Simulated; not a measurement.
# EuGa4, a composed functional: a self-consistent calculation at fixed positions

Program: an electronic-structure code (development build), plane waves with its own PAW datasets. The cell is a known structure type with other elements put in, then strained and with its atoms displaced. It was generated, and needn't be a real material.

## Input

Lengths are in Å, energies in eV and positions fractional. Keys for the starting density, mixing and convergence are left out.

```yaml
crystal:
  lattice:
    - [-0.096285, 4.51149, 0.029055]
    - [4.574652, -0.096285, 0.086845]
    - [2.13405, 2.172429, -5.169687]
  atoms:
    - { symbol: Eu, position: [0.006244, 0.976496, 0.993734] }
    - { symbol: Ga, position: [0.380331, 0.373543, 0.208392] }
    - { symbol: Ga, position: [0.629401, 0.564205, 0.714081] }
    - { symbol: Ga, position: [0.780155, 0.283407, 0.475431] }
    - { symbol: Ga, position: [0.237869, 0.770506, 0.515975] }
kpoints:
  mp_grid: { grid: [4, 4, 4], shift: [0.0, 0.5, 0.5] }
magnetization:
  spin_polarized: false
scf:
  occupations: { method: fermi_dirac }
  lower_state_search: standard
hamiltonian:
  pseudopotentials: { kind: paw }
  xc: { exchange: r2scan, correlation: pbe }
basis:
  ecutwfc: 500
```

## Result

- Free energy: -23931.8881 eV per cell, -4786.3776 eV per atom (its zero depends on the PAW datasets)
- Energy extrapolated to zero smearing: -23931.8117 eV per cell
- Valence electrons: 69
- k-points at the start of the run: 32
- Spin: not polarised

Electrons near each atom are the smooth valence density's integral over a sphere (radii in Å: Eu 1.40, Ga 1.40). The spheres may overlap, only waves up to 11 Å⁻¹ are summed, and the values aren't ionic charges.

| Atom | Electrons |
|---|---|
| Eu 1 | 14.63 |
| Ga 2 | 12.08 |
| Ga 3 | 12.32 |
| Ga 4 | 12.20 |
| Ga 5 | 12.05 |

Long-wave Fourier components of the smooth valence density, as its integral over the cell times exp(-iG·r), in electrons:

| h k l | d, Å | Re | Im |
|---|---|---|---|
| 0 0 1 | 5.224 | -8.52 | 0.01 |
| 0 1 0 | 4.248 | -6.03 | -1.45 |
| 1 0 0 | 4.161 | -0.13 | -0.17 |
| 0 1 1 | 4.127 | -1.02 | -2.69 |
| 1 0 1 | 4.118 | -2.89 | -3.21 |
| 1 -1 0 | 3.280 | 9.50 | -8.32 |
| 1 1 1 | 3.143 | 8.34 | 12.5 |
| 0 1 -1 | 2.824 | 21.6 | -0.05 |
| 1 -1 1 | 2.800 | 29.7 | 1.20 |
| 1 0 -1 | 2.776 | 16.1 | -3.60 |
| 1 -1 -1 | 2.756 | 22.9 | 0.76 |
| 1 1 0 | 2.738 | 28.5 | -2.35 |
| 1 0 2 | 2.737 | 17.3 | 5.56 |
| 0 1 2 | 2.719 | 22.9 | 10.3 |

This state isn't known to be the ground state.
